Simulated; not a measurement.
# Sr6Si4N4, PBE: a self-consistent calculation at fixed positions

Program: an electronic-structure code (development build), plane waves with its own PAW datasets. The cell is a known structure type with other elements put in, then strained and with its atoms displaced. It was generated, and needn't be a real material.

## Input

Lengths are in Å, energies in eV and positions fractional. Keys for the starting density, mixing and convergence are left out.

```yaml
crystal:
  lattice:
    - [9.499376, -0.058442, 0.07448]
    - [-0.025125, 3.955611, 0.062647]
    - [-3.796545, 0.167702, 8.913847]
  atoms:
    - { symbol: Sr, position: [0.309425, 0.240321, 0.939984] }
    - { symbol: Sr, position: [0.684505, 0.75802, 0.05842] }
    - { symbol: Sr, position: [0.522683, 0.232642, 0.668915] }
    - { symbol: Sr, position: [0.47726, 0.74061, 0.326488] }
    - { symbol: Sr, position: [0.113524, 0.252262, 0.346929] }
    - { symbol: Sr, position: [0.882219, 0.77032, 0.647082] }
    - { symbol: Si, position: [0.758624, 0.250534, 0.34502] }
    - { symbol: Si, position: [0.240851, 0.76705, 0.645855] }
    - { symbol: Si, position: [0.921752, 0.245842, 0.950532] }
    - { symbol: Si, position: [0.082718, 0.762561, 0.060685] }
    - { symbol: "N", position: [0.674835, 0.230566, 0.512655] }
    - { symbol: "N", position: [0.316437, 0.761744, 0.489351] }
    - { symbol: "N", position: [0.570201, 0.257242, 0.176623] }
    - { symbol: "N", position: [0.421634, 0.758724, 0.825153] }
kpoints:
  mp_grid: { grid: [2, 5, 2], shift: [0.0, 0.0, 0.5] }
magnetization:
  spin_polarized: false
scf:
  occupations: { method: fermi_dirac }
  lower_state_search: "off"
hamiltonian:
  pseudopotentials: { kind: paw }
  xc: pbe
basis:
  ecutwfc: 420
```

## Result

- Free energy: -25353.2453 eV per cell, -1810.9461 eV per atom (its zero depends on the PAW datasets)
- Energy extrapolated to zero smearing: -25353.2054 eV per cell
- Valence electrons: 96
- k-points at the start of the run: 10
- Spin: not polarised

Electrons near each atom are the smooth valence density's integral over a sphere (radii in Å: Sr 1.40, Si 1.40, N 1.02). The spheres may overlap, only waves up to 11 Å⁻¹ are summed, and the values aren't ionic charges.

| Atom | Electrons |
|---|---|
| Sr 1 | 8.06 |
| Sr 2 | 8.06 |
| Sr 3 | 8.09 |
| Sr 4 | 8.07 |
| Sr 5 | 8.03 |
| Sr 6 | 8.03 |
| Si 7 | 3.46 |
| Si 8 | 3.62 |
| Si 9 | 3.17 |
| Si 10 | 3.18 |
| N 11 | 4.67 |
| N 12 | 4.73 |
| N 13 | 4.74 |
| N 14 | 4.73 |

Long-wave Fourier components of the smooth valence density, as its integral over the cell times exp(-iG·r), in electrons:

| h k l | d, Å | Re | Im |
|---|---|---|---|
| 0 0 1 | 8.940 | -5.13 | -0.55 |
| 1 0 0 | 8.769 | -17.5 | -0.38 |
| 1 0 -1 | 7.979 | -1.92 | -0.12 |
| 1 0 1 | 5.320 | 1.50 | -0.41 |
| 1 0 -2 | 4.798 | -12.9 | -0.09 |
| 2 0 -1 | 4.719 | 15.0 | 0.84 |
| 0 0 2 | 4.470 | 4.15 | -0.65 |
| 2 0 0 | 4.384 | 2.77 | -0.43 |
| 2 0 -2 | 3.990 | -12.3 | 0.13 |
| 0 1 0 | 3.954 | 2.95 | 0.00 |
| 0 1 1 | 3.660 | -3.56 | 1.89 |
| 1 1 0 | 3.606 | -0.72 | 0.28 |
| 1 -1 0 | 3.603 | 0.20 | 0.45 |
| 1 -1 -1 | 3.583 | 0.89 | 0.71 |

This state isn't known to be the ground state.
